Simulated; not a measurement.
# C3N2Al6, PBE: a self-consistent calculation at fixed positions

Program: an electronic-structure code (development build), plane waves with its own PAW datasets. The cell is strained, with displaced atoms. It was generated, and needn't be a real material.

## Input

Lengths are in Å, energies in eV and positions fractional. Keys for the starting density, mixing and convergence are left out.

```yaml
crystal:
  lattice:
    - [1.674547, 2.952163, -0.014287]
    - [-1.505675, 2.854665, -0.00232]
    - [-0.10545, -1.974995, 13.138813]
  atoms:
    - { symbol: C, position: [0.891737, 0.834976, 0.59324] }
    - { symbol: "N", position: [0.30314, 0.246855, 0.78425] }
    - { symbol: Al, position: [0.924374, 0.90225, 0.737881] }
    - { symbol: "N", position: [0.756711, 0.707369, 0.229584] }
    - { symbol: Al, position: [0.294209, 0.322285, 0.92685] }
    - { symbol: Al, position: [0.810695, 0.813518, 0.427017] }
    - { symbol: Al, position: [0.089199, 0.083028, 0.262136] }
    - { symbol: C, position: [0.050005, 0.948848, 0.003961] }
    - { symbol: Al, position: [0.201044, 0.220768, 0.58188] }
    - { symbol: C, position: [0.149921, 0.135518, 0.398023] }
    - { symbol: Al, position: [0.709764, 0.693366, 0.064718] }
kpoints:
  mp_grid: { grid: [6, 7, 2], shift: [0.5, 0.0, 0.5] }
magnetization:
  spin_polarized: false
scf:
  occupations: { method: fermi_dirac }
  lower_state_search: "off"
hamiltonian:
  pseudopotentials: { kind: paw }
  xc: pbe
basis:
  ecutwfc: 420
```

## Result

- Free energy: -4748.0145 eV per cell, -431.6377 eV per atom (its zero depends on the PAW datasets)
- Energy extrapolated to zero smearing: -4747.9888 eV per cell
- Valence electrons: 40
- k-points at the start of the run: 42
- Spin: not polarised

Electrons near each atom are the smooth valence density's integral over a sphere (radii in Å: C 1.06, N 1.02, Al 1.40). The spheres may overlap, only waves up to 11 Å⁻¹ are summed, and the values aren't ionic charges.

| Atom | Electrons |
|---|---|
| C 1 | 4.30 |
| N 2 | 5.06 |
| Al 3 | 3.11 |
| N 4 | 5.01 |
| Al 5 | 2.94 |
| Al 6 | 3.19 |
| Al 7 | 3.54 |
| C 8 | 4.03 |
| Al 9 | 3.42 |
| C 10 | 4.23 |
| Al 11 | 2.73 |

Long-wave Fourier components of the smooth valence density, as its integral over the cell times exp(-iG·r), in electrons:

| h k l | d, Å | Re | Im |
|---|---|---|---|
| 0 0 1 | 13.133 | -1.22 | -0.12 |
| 0 0 2 | 6.566 | -1.68 | 0.73 |
| 0 0 3 | 4.378 | 1.95 | 0.59 |
| 0 0 4 | 3.283 | 4.54 | -1.69 |
| 1 1 -1 | 2.893 | 7.52 | -0.15 |
| 1 1 0 | 2.866 | -6.03 | 0.51 |
| 1 0 0 | 2.849 | 5.44 | -1.08 |
| 1 0 -1 | 2.832 | -5.87 | 0.40 |
| 1 1 -2 | 2.786 | 3.74 | 0.85 |
| 1 0 1 | 2.738 | 3.36 | -1.70 |
| 1 1 1 | 2.716 | -3.08 | 0.12 |
| 0 1 0 | 2.712 | 4.37 | 0.91 |
| 1 0 -2 | 2.695 | -1.71 | 0.03 |
| 0 1 -1 | 2.691 | -4.71 | -0.34 |

This state isn't known to be the ground state.
